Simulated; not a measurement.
# IrSn, a composed functional: a self-consistent calculation at fixed positions

Program: an electronic-structure code (development build), plane waves with its own PAW datasets. The cell is a known structure type with other elements put in, at an estimated volume. It was generated, and needn't be a real material.

## Input

Lengths are in Å, energies in eV and positions fractional. Keys for the starting density, mixing and convergence are left out.

```yaml
crystal:
  lattice:
    - [3.265642, 0.0, 0.0]
    - [0.0, 3.265642, 0.0]
    - [0.0, 0.0, 3.265642]
  atoms:
    - { symbol: Ir, position: [0.5, 0.5, 0.5] }
    - { symbol: Sn, position: [0.0, 0.0, 0.0] }
kpoints:
  mp_grid: { grid: [6, 6, 6], shift: [0.5, 0.5, 0.5] }
magnetization:
  spin_polarized: false
scf:
  occupations: { method: fermi_dirac }
  lower_state_search: "off"
hamiltonian:
  pseudopotentials: { kind: paw }
  xc:
    exchange: { pbe: { weight: 1.0, kappa: 1.1, mu: 0.1945 } }
    correlation: pbe
basis:
  ecutwfc: 420
```

## Result

- Free energy: -17908.9377 eV per cell, -8954.4688 eV per atom (its zero depends on the PAW datasets)
- Energy extrapolated to zero smearing: -17908.8978 eV per cell
- Valence electrons: 31
- k-points at the start of the run: 10
- Spin: not polarised

Electrons near each atom are the smooth valence density's integral over a sphere (radii in Å: Ir 1.40, Sn 1.40). The spheres may overlap, only waves up to 11 Å⁻¹ are summed, and the values aren't ionic charges.

| Atom | Electrons |
|---|---|
| Ir 1 | 15.98 |
| Sn 2 | 12.40 |

Long-wave Fourier components of the smooth valence density, as the integral over the cell of the density times exp(-iG·r), in electrons:

| h k l | d, Å | Re | Im |
|---|---|---|---|
| 0 0 1 | 3.266 | -2.08 | 0.00 |
| 0 1 0 | 3.266 | -2.08 | 0.00 |
| 1 0 0 | 3.266 | -2.08 | 0.00 |
| 0 1 1 | 2.309 | 13.5 | 0.00 |
| 0 1 -1 | 2.309 | 13.5 | 0.00 |
| 1 0 1 | 2.309 | 13.5 | 0.00 |
| 1 0 -1 | 2.309 | 13.5 | 0.00 |
| 1 1 0 | 2.309 | 13.5 | 0.00 |
| 1 -1 0 | 2.309 | 13.5 | 0.00 |
| 1 1 1 | 1.885 | -0.23 | 0.00 |
| 1 1 -1 | 1.885 | -0.23 | 0.00 |
| 1 -1 1 | 1.885 | -0.23 | 0.00 |
| 1 -1 -1 | 1.885 | -0.23 | 0.00 |
| 0 0 2 | 1.633 | 7.50 | 0.00 |

This state isn't known to be the ground state.
